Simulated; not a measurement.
# Sn4Tm4Cu4, r2SCAN: a self-consistent calculation at fixed positions

Program: an electronic-structure code (development build), plane waves with its own PAW datasets. The cell is a known structure type with other elements put in, at an estimated volume. It was generated, and needn't be a real material.

## Input

Lengths are in Å, energies in eV and positions fractional. Keys for the starting density, mixing and convergence are left out.

```yaml
crystal:
  lattice:
    - [2.22868219, 3.86019221, 0.0]
    - [6.68604656, -3.86019221, 0.0]
    - [0.0, 0.0, 7.73299932]
  atoms:
    - { symbol: Sn, position: [0.0, 0.3333, 0.75] }
    - { symbol: Sn, position: [0.5, 0.8333, 0.75] }
    - { symbol: Sn, position: [0.49995, 0.16665, 0.25] }
    - { symbol: Sn, position: [0.99995, 0.66665, 0.25] }
    - { symbol: Tm, position: [0.0, 0.0, 0.0], spin: 2.0 }
    - { symbol: Tm, position: [0.5, 0.5, 0.0], spin: -2.0 }
    - { symbol: Tm, position: [0.0, 0.0, 0.5], spin: 2.0 }
    - { symbol: Tm, position: [0.5, 0.5, 0.5], spin: -2.0 }
    - { symbol: Cu, position: [0.0, 0.3333, 0.25], spin: 1.0 }
    - { symbol: Cu, position: [0.5, 0.8333, 0.25], spin: -1.0 }
    - { symbol: Cu, position: [0.49995, 0.16665, 0.75], spin: 1.0 }
    - { symbol: Cu, position: [0.99995, 0.66665, 0.75], spin: -1.0 }
kpoints:
  mp_grid: { grid: [4, 3, 3], shift: [0.0, 0.5, 0.5] }
magnetization:
  spin_polarized: true
scf:
  occupations: { method: fermi_dirac }
hamiltonian:
  pseudopotentials: { kind: paw }
  xc: r2scan
basis:
  ecutwfc: 500
```

## Result

- Free energy: -102377.8574 eV per cell, -8531.4881 eV per atom (its zero depends on the PAW datasets)
- Energy extrapolated to zero smearing: -102377.6693 eV per cell
- Valence electrons: 224
- k-points at the start of the run: 14
- Spin: collinear

Electrons near each atom are the smooth valence density's integral over a sphere (radii in Å: Sn 1.40, Tm 1.40, Cu 1.40). The spheres may overlap, only waves up to 11 Å⁻¹ are summed, and the values aren't ionic charges. The spin moments are the program's own, from other spheres that don't overlap.

| Atom | Electrons | Spin moment, μB |
|---|---|---|
| Sn 1 | 12.54 | 0.00 |
| Sn 2 | 12.54 | 0.00 |
| Sn 3 | 12.54 | 0.00 |
| Sn 4 | 12.54 | 0.00 |
| Tm 5 | 20.74 | 1.58 |
| Tm 6 | 20.74 | -1.58 |
| Tm 7 | 20.74 | 1.58 |
| Tm 8 | 20.74 | -1.58 |
| Cu 9 | 18.65 | 0.00 |
| Cu 10 | 18.65 | 0.00 |
| Cu 11 | 18.65 | 0.00 |
| Cu 12 | 18.65 | 0.00 |

Long-wave Fourier components of the smooth valence density, as its integral over the cell times exp(-iG·r), in electrons:

| h k l | d, Å | Re | Im |
|---|---|---|---|
| 0 0 2 | 3.866 | -32.8 | 0.00 |
| 1 -1 0 | 3.860 | 19.0 | 0.00 |
| 1 1 0 | 3.860 | 19.0 | -0.02 |
| 0 2 0 | 3.860 | 19.0 | -0.02 |
| 1 -1 1 | 3.454 | 21.8 | 0.00 |
| 1 -1 -1 | 3.454 | -21.8 | 0.00 |
| 1 1 1 | 3.454 | -21.8 | -0.01 |
| 1 1 -1 | 3.454 | 21.8 | 0.01 |
| 0 2 1 | 3.454 | 21.8 | 0.01 |
| 0 2 -1 | 3.454 | -21.8 | -0.01 |
| 1 -1 2 | 2.732 | 102 | 0.00 |
| 1 -1 -2 | 2.732 | 102 | 0.00 |
| 1 1 2 | 2.732 | 102 | 0.01 |
| 1 1 -2 | 2.732 | 102 | 0.01 |

This state isn't known to be the ground state. An open f shell has many self-consistent states, and a run often ends in a higher one.
